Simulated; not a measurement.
# Ba2GdBi3Na3, r2SCAN: a self-consistent calculation at fixed positions

Program: an electronic-structure code (development build), plane waves with its own PAW datasets. The cell is a crystal's, with a point defect. It was generated, and needn't be a real material.

## Input

Lengths are in Å, energies in eV and positions fractional. Keys for the starting density, mixing and convergence are left out.

```yaml
crystal:
  lattice:
    - [4.218036, 7.362799, 0.00365]
    - [-4.22595, 7.367368, -0.033179]
    - [0.021825, -0.010103, 5.00094]
  atoms:
    - { symbol: Ba, position: [0.432168, 0.597922, 0.96438] }
    - { symbol: Gd, position: [0.584683, 0.98685, 0.011783] }
    - { symbol: Ba, position: [0.998871, 0.418621, 0.984934] }
    - { symbol: Bi, position: [0.981423, 0.006075, 0.016578] }
    - { symbol: Na, position: [0.239242, 0.996921, 0.53231] }
    - { symbol: Na, position: [0.011945, 0.748021, 0.53804] }
    - { symbol: Na, position: [0.746432, 0.23787, 0.504937] }
    - { symbol: Bi, position: [0.64803, 0.665709, 0.486044] }
    - { symbol: Bi, position: [0.321392, 0.355854, 0.505441] }
kpoints:
  mp_grid: { grid: [3, 3, 4], shift: [0.5, 0.5, 0.0] }
magnetization:
  spin_polarized: false
scf:
  occupations: { method: cold, width: 0.04 }
  lower_state_search: standard
hamiltonian:
  pseudopotentials: { kind: paw }
  xc: r2scan
basis:
  ecutwfc: 500
```

## Result

- Free energy: -62973.7656 eV per cell, -6997.0851 eV per atom (its zero depends on the PAW datasets)
- Energy extrapolated to zero smearing: -62973.7656 eV per cell
- Valence electrons: 110
- k-points at the start of the run: 19
- Spin: not polarised

Electrons near each atom are the smooth valence density's integral over a sphere (radii in Å: Ba 1.40, Gd 1.40, Bi 1.40, Na 1.40). The spheres may overlap, only waves up to 11 Å⁻¹ are summed, and the values aren't ionic charges.

| Atom | Electrons |
|---|---|
| Ba 1 | 7.39 |
| Gd 2 | 15.78 |
| Ba 3 | 7.36 |
| Bi 4 | 12.99 |
| Na 5 | 8.28 |
| Na 6 | 8.30 |
| Na 7 | 8.29 |
| Bi 8 | 13.05 |
| Bi 9 | 13.00 |

Long-wave Fourier components of the smooth valence density, as its integral over the cell times exp(-iG·r), in electrons:

| h k l | d, Å | Re | Im |
|---|---|---|---|
| 1 1 0 | 7.365 | -1.74 | 3.11 |
| 0 1 0 | 7.329 | 9.63 | 2.71 |
| 1 0 0 | 7.322 | -4.93 | 4.48 |
| 0 0 1 | 5.001 | -8.09 | 2.75 |
| 1 2 0 | 4.247 | 13.4 | -1.38 |
| 2 1 0 | 4.243 | 21.9 | 3.33 |
| 1 -1 0 | 4.222 | 11.4 | 5.73 |
| 0 1 -1 | 4.149 | 19.7 | 2.10 |
| 1 1 -1 | 4.145 | 0.12 | 1.26 |
| 1 0 1 | 4.140 | 6.79 | 8.61 |
| 1 1 1 | 4.130 | -0.89 | 3.61 |
| 1 0 -1 | 4.119 | -0.39 | 5.79 |
| 0 1 1 | 4.112 | 17.8 | -1.36 |
| 2 2 0 | 3.683 | 4.17 | -5.42 |

This state isn't known to be the ground state.
